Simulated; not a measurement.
# Mn2, a composed functional: a self-consistent calculation at fixed positions

Program: an electronic-structure code (development build), plane waves with its own PAW datasets. The cell is a known structure type with other elements put in, then strained and with its atoms displaced. It was generated, and needn't be a real material.

## Input

Lengths are in Å, energies in eV and positions fractional. Keys for the starting density, mixing and convergence are left out.

```yaml
crystal:
  lattice:
    - [3.138924, 0.005506, -0.012097]
    - [-1.564694, 2.647386, -0.002802]
    - [-0.019653, -0.016602, 5.018919]
  atoms:
    - { symbol: Mn, position: [0.325492, 0.649787, 0.273652], spin: 4.5 }
    - { symbol: Mn, position: [0.687396, 0.363749, 0.744782], spin: 4.5 }
kpoints:
  mp_grid: { grid: [4, 4, 2], shift: [0, 0, 0] }
magnetization:
  spin_polarized: true
scf:
  occupations: { method: fermi_dirac }
  lower_state_search: full
hamiltonian:
  pseudopotentials: { kind: paw }
  xc:
    exchange: pbe
    correlation: pbe
    exx: [{ coeff: 0.293, omega: 0.564 }, { coeff: 0.094 }]
basis:
  ecutwfc: 420
```

## Result

The hybrid ran on the mesh above. Its free energy and density were then corrected to a 7×7×4 mesh, by adding the change that a PBE run showed between the two meshes.

- Free energy: -7795.7566 eV per cell, -3897.8783 eV per atom (its zero depends on the PAW datasets)
- Valence electrons: 30
- Spin: collinear
- Total spin moment of the cell: about 0.2 μB

Electrons near each atom are the smooth valence density's integral over a sphere (radii in Å: Mn 1.40). The spheres may overlap, only waves up to 11 Å⁻¹ are summed, and the values aren't ionic charges. The spin moments are the program's own, from other spheres that don't overlap.

| Atom | Electrons | Spin moment, μB |
|---|---|---|
| Mn 1 | 13.81 | 4.62 |
| Mn 2 | 13.83 | -4.52 |

Long-wave Fourier components of the smooth valence density, as its integral over the cell times exp(-iG·r), in electrons:

| h k l | d, Å | Re | Im |
|---|---|---|---|
| 0 0 1 | 5.019 | -2.33 | 0.16 |
| 1 0 0 | 2.705 | -8.12 | 0.33 |
| 1 -1 0 | 2.697 | -8.65 | -0.02 |
| 0 1 0 | 2.650 | -11.8 | 0.50 |
| 0 0 2 | 2.509 | -17.7 | 2.07 |
| 1 0 -1 | 2.391 | 16.5 | 0.28 |
| 1 -1 -1 | 2.379 | -14.8 | -0.89 |
| 1 -1 1 | 2.372 | 16.2 | -0.90 |
| 1 0 1 | 2.371 | -15.0 | 1.48 |
| 0 1 -1 | 2.350 | -12.5 | -0.19 |
| 0 1 1 | 2.337 | 14.3 | -1.44 |
| 1 0 -2 | 1.849 | 3.51 | 0.27 |
| 1 -1 -2 | 1.840 | 8.32 | 0.98 |
| 1 -1 2 | 1.834 | 3.87 | -0.45 |

This state isn't known to be the ground state.
